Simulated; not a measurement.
# Rh4Pb2Mn2, PBE: a self-consistent calculation at fixed positions

Program: an electronic-structure code (development build), plane waves with its own PAW datasets. The cell is strained, with displaced atoms. It was generated, and needn't be a real material.

## Input

Lengths are in Å, energies in eV and positions fractional. Keys for the starting density, mixing and convergence are left out.

```yaml
crystal:
  lattice:
    - [-3.182668, 0.097551, 3.059445]
    - [3.234426, 0.075758, 3.111204]
    - [-0.021793, 6.421441, 0.173308]
  atoms:
    - { symbol: Rh, position: [0.995555, 0.395178, 0.271218] }
    - { symbol: Rh, position: [0.493289, 0.950466, 0.757344] }
    - { symbol: Rh, position: [0.028457, 0.536143, 0.738258] }
    - { symbol: Rh, position: [0.580494, 0.950972, 0.263444] }
    - { symbol: Pb, position: [0.956338, 0.020806, 0.495509] }
    - { symbol: Pb, position: [0.510232, 0.43939, 0.981941] }
    - { symbol: Mn, position: [0.973297, 0.008799, 0.025846] }
    - { symbol: Mn, position: [0.547189, 0.457, 0.490723] }
kpoints:
  mp_grid: { grid: [4, 4, 3], shift: [0.5, 0.0, 0.5] }
magnetization:
  spin_polarized: false
scf:
  occupations: { method: fermi_dirac }
  lower_state_search: "off"
hamiltonian:
  pseudopotentials: { kind: paw }
  xc: pbe
basis:
  ecutwfc: 420
```

## Result

- Free energy: -57215.1274 eV per cell, -7151.8909 eV per atom (its zero depends on the PAW datasets)
- Energy extrapolated to zero smearing: -57214.8457 eV per cell
- Valence electrons: 126
- k-points at the start of the run: 24
- Spin: not polarised

Electrons near each atom are the smooth valence density's integral over a sphere (radii in Å: Rh 1.40, Pb 1.40, Mn 1.40). The spheres may overlap, only waves up to 11 Å⁻¹ are summed, and the values aren't ionic charges.

| Atom | Electrons |
|---|---|
| Rh 1 | 16.79 |
| Rh 2 | 16.35 |
| Rh 3 | 16.30 |
| Rh 4 | 16.63 |
| Pb 5 | 12.87 |
| Pb 6 | 12.28 |
| Mn 7 | 14.65 |
| Mn 8 | 14.56 |

Long-wave Fourier components of the smooth valence density, as its integral over the cell times exp(-iG·r), in electrons:

| h k l | d, Å | Re | Im |
|---|---|---|---|
| 0 0 1 | 6.414 | -3.98 | -1.83 |
| 0 1 0 | 4.482 | 2.99 | -6.16 |
| 1 0 0 | 4.408 | 1.52 | 13.1 |
| 0 1 1 | 3.736 | -3.33 | -3.80 |
| 1 0 1 | 3.711 | 12.2 | -7.95 |
| 0 1 -1 | 3.615 | 17.4 | 5.67 |
| 1 0 -1 | 3.559 | -6.69 | 0.42 |
| 1 -1 0 | 3.208 | -4.87 | 13.7 |
| 0 0 2 | 3.207 | -7.75 | 4.37 |
| 1 1 0 | 3.082 | -3.59 | 0.15 |
| 1 -1 1 | 2.878 | 14.9 | -6.01 |
| 1 -1 -1 | 2.861 | -8.73 | 7.00 |
| 1 1 1 | 2.839 | -3.34 | -0.03 |
| 1 1 -1 | 2.720 | 6.38 | 5.43 |

This state isn't known to be the ground state.
